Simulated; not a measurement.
# GeBaAs2O8, a composed functional: a self-consistent calculation at fixed positions

Program: an electronic-structure code (development build), plane waves with its own PAW datasets. The cell is a known structure type with other elements put in, then strained and with its atoms displaced. It was generated, and needn't be a real material.

## Input

Lengths are in Å, energies in eV and positions fractional. Keys for the starting density, mixing and convergence are left out.

```yaml
crystal:
  lattice:
    - [4.018341, 2.560443, -0.035533]
    - [3.999014, -2.530106, -0.019975]
    - [0.72395, 0.026095, -7.766356]
  atoms:
    - { symbol: Ge, position: [0.983326, 0.00466, 0.994581] }
    - { symbol: Ba, position: [0.988149, 0.99099, 0.5122] }
    - { symbol: As, position: [0.387006, 0.351776, 0.814002] }
    - { symbol: As, position: [0.639819, 0.636571, 0.1856] }
    - { symbol: O, position: [0.247468, 0.228145, 0.949767] }
    - { symbol: O, position: [0.76341, 0.768018, 0.038841] }
    - { symbol: O, position: [0.306506, 0.322168, 0.623247] }
    - { symbol: O, position: [0.689237, 0.656214, 0.379468] }
    - { symbol: O, position: [0.753312, 0.217399, 0.834185] }
    - { symbol: O, position: [0.761906, 0.272143, 0.176463] }
    - { symbol: O, position: [0.279258, 0.760595, 0.16573] }
    - { symbol: O, position: [0.245426, 0.730379, 0.82166] }
kpoints:
  mp_grid: { grid: [4, 4, 3], shift: [0.0, 0.5, 0.5] }
magnetization:
  spin_polarized: false
scf:
  occupations: { method: fermi_dirac }
  lower_state_search: "off"
hamiltonian:
  pseudopotentials: { kind: paw }
  xc: { exchange: rpbe, correlation: lda }
basis:
  ecutwfc: 420
```

## Result

- Free energy: -24766.4972 eV per cell, -2063.8748 eV per atom (its zero depends on the PAW datasets)
- Energy extrapolated to zero smearing: -24766.4972 eV per cell
- Valence electrons: 102
- k-points at the start of the run: 24
- Spin: not polarised

Electrons near each atom are the smooth valence density's integral over a sphere (radii in Å: Ge 1.40, Ba 1.40, As 1.40, O 0.95). The spheres may overlap, only waves up to 11 Å⁻¹ are summed, and the values aren't ionic charges.

| Atom | Electrons |
|---|---|
| Ge 1 | 14.74 |
| Ba 2 | 7.34 |
| As 3 | 19.21 |
| As 4 | 19.48 |
| O 5 | 6.37 |
| O 6 | 6.29 |
| O 7 | 5.92 |
| O 8 | 5.97 |
| O 9 | 6.14 |
| O 10 | 6.06 |
| O 11 | 6.04 |
| O 12 | 5.99 |

Long-wave Fourier components of the smooth valence density, as its integral over the cell times exp(-iG·r), in electrons:

| h k l | d, Å | Re | Im |
|---|---|---|---|
| 0 0 1 | 7.761 | 29.1 | 1.53 |
| 1 0 0 | 4.305 | -3.38 | 2.84 |
| 0 1 0 | 4.278 | -1.97 | -0.75 |
| 1 1 0 | 3.989 | 16.7 | 0.65 |
| 0 0 2 | 3.881 | -2.15 | 0.45 |
| 1 0 1 | 3.862 | 27.0 | 1.57 |
| 0 1 1 | 3.825 | 29.8 | 2.02 |
| 1 1 1 | 3.701 | -19.5 | 1.44 |
| 1 0 -1 | 3.674 | -21.4 | 1.17 |
| 0 1 -1 | 3.672 | -18.8 | -2.86 |
| 1 1 -1 | 3.412 | 36.5 | -0.32 |
| 1 0 2 | 2.971 | 27.8 | 0.72 |
| 0 1 2 | 2.946 | 30.3 | 1.31 |
| 1 1 2 | 2.931 | -12.4 | 2.23 |

This state isn't known to be the ground state.
